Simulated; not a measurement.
# CuEr, PBE: a self-consistent calculation at fixed positions

Program: an electronic-structure code (development build), plane waves with its own PAW datasets. The cell is a known structure type with other elements put in, then strained and with its atoms displaced. It was generated, and needn't be a real material.

## Input

Lengths are in Å, energies in eV and positions fractional. Keys for the starting density, mixing and convergence are left out.

```yaml
crystal:
  lattice:
    - [3.393853, -0.075308, 0.05652]
    - [-0.075308, 3.314292, 0.004896]
    - [0.05652, 0.004896, 3.26058]
  atoms:
    - { symbol: Cu, position: [0.955759, 0.971484, 0.997534] }
    - { symbol: Er, position: [0.508148, 0.532466, 0.484854] }
kpoints:
  mp_grid: { grid: [5, 5, 6], shift: [0.5, 0.5, 0.0] }
magnetization:
  spin_polarized: false
scf:
  occupations: { method: fermi_dirac }
  lower_state_search: "off"
hamiltonian:
  pseudopotentials: { kind: paw }
  xc: pbe
basis:
  ecutwfc: 420
```

## Result

- Free energy: -18711.3371 eV per cell, -9355.6686 eV per atom (its zero depends on the PAW datasets)
- Energy extrapolated to zero smearing: -18711.0823 eV per cell
- Valence electrons: 41
- k-points at the start of the run: 76
- Spin: not polarised

Electrons near each atom are the smooth valence density's integral over a sphere (radii in Å: Cu 1.40, Er 1.40). The spheres may overlap, only waves up to 11 Å⁻¹ are summed, and the values aren't ionic charges.

| Atom | Electrons |
|---|---|
| Cu 1 | 18.63 |
| Er 2 | 20.20 |

Long-wave Fourier components of the smooth valence density, as the integral over the cell of the density times exp(-iG·r), in electrons:

| h k l | d, Å | Re | Im |
|---|---|---|---|
| 1 0 0 | 3.390 | -0.88 | 5.04 |
| 0 1 0 | 3.312 | -0.17 | 5.86 |
| 0 0 1 | 3.259 | -0.12 | -1.23 |
| 1 -1 0 | 2.424 | 25.2 | 3.17 |
| 1 0 1 | 2.390 | 24.6 | 4.27 |
| 0 1 1 | 2.328 | 24.3 | 1.15 |
| 0 1 -1 | 2.318 | 23.8 | -1.45 |
| 1 1 0 | 2.317 | 22.8 | 2.57 |
| 1 0 -1 | 2.310 | 23.9 | 1.54 |
| 1 -1 1 | 1.965 | 1.25 | -1.22 |
| 1 -1 -1 | 1.925 | 1.06 | 0.34 |
| 1 1 1 | 1.912 | 0.02 | 6.52 |
| 1 1 -1 | 1.866 | 0.72 | 7.81 |
| 2 0 0 | 1.695 | 16.5 | 4.34 |

This state isn't known to be the ground state. Spin polarisation was switched off, and a magnetic state may lie much lower.
